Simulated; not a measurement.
# O6La2Mo, PBE: a self-consistent calculation at fixed positions

Program: an electronic-structure code (development build), plane waves with its own PAW datasets. The cell matches entry 1539106 of the Crystallography Open Database, at 1.028 times its volume per atom.

## Input

Lengths are in Å, energies in eV and positions fractional. Keys for the starting density, mixing and convergence are left out.

```yaml
crystal:
  lattice:
    - [0.0, 4.127541, 0.0]
    - [4.127541, 0.0, 0.0]
    - [2.063771, 2.063771, -8.070358]
  atoms:
    - { symbol: O, position: [0.31, 0.31, 0.88] }
    - { symbol: O, position: [0.69, 0.19, 0.12] }
    - { symbol: O, position: [0.81, 0.81, 0.88] }
    - { symbol: O, position: [0.19, 0.69, 0.12] }
    - { symbol: O, position: [0.75, 0.25, 0.5] }
    - { symbol: O, position: [0.25, 0.75, 0.5] }
    - { symbol: La, position: [0.174, 0.174, 0.652] }
    - { symbol: La, position: [0.826, 0.826, 0.348] }
    - { symbol: Mo, position: [0.5, 0.5, 0.0] }
kpoints:
  mp_grid: { grid: [5, 5, 3], shift: [0.5, 0.5, 0.0] }
magnetization:
  spin_polarized: false
scf:
  occupations: { method: fermi_dirac, width: 0.0197 }
  lower_state_search: "off"
hamiltonian:
  pseudopotentials: { kind: paw }
  xc: pbe
basis:
  ecutwfc: 420
```

## Result

- Free energy: -20871.2886 eV per cell, -2319.0321 eV per atom (its zero depends on the PAW datasets)
- Energy extrapolated to zero smearing: -20871.2886 eV per cell
- Valence electrons: 72
- k-points at the start of the run: 24
- Spin: not polarised

Electrons near each atom are the smooth valence density's integral over a sphere (radii in Å: O 0.95, La 1.40, Mo 1.40). The spheres may overlap, only waves up to 11 Å⁻¹ are summed, and the values aren't ionic charges.

| Atom | Electrons |
|---|---|
| O 1 | 5.78 |
| O 2 | 5.78 |
| O 3 | 5.78 |
| O 4 | 5.78 |
| O 5 | 5.70 |
| O 6 | 5.70 |
| La 7 | 8.34 |
| La 8 | 8.34 |
| Mo 9 | 14.66 |

Long-wave Fourier components of the smooth valence density, as its integral over the cell times exp(-iG·r), in electrons:

| h k l | d, Å | Re | Im |
|---|---|---|---|
| 0 0 1 | 8.070 | 7.02 | 0.00 |
| 0 0 2 | 4.035 | 17.6 | 0.00 |
| 0 1 0 | 3.999 | -3.95 | 0.00 |
| 0 1 1 | 3.999 | -3.95 | 0.00 |
| 1 0 0 | 3.999 | -3.95 | 0.00 |
| 1 0 1 | 3.999 | -3.95 | 0.00 |
| 0 1 2 | 3.275 | -17.4 | 0.00 |
| 0 1 -1 | 3.275 | -17.4 | 0.00 |
| 1 0 2 | 3.275 | -17.4 | 0.00 |
| 1 0 -1 | 3.275 | -17.4 | 0.00 |
| 1 1 1 | 2.919 | 6.07 | 0.00 |
| 1 -1 0 | 2.919 | 6.07 | 0.00 |
| 1 1 0 | 2.745 | 11.4 | 11.8 |
| 1 1 2 | 2.745 | 11.4 | -11.8 |

This state isn't known to be the ground state.
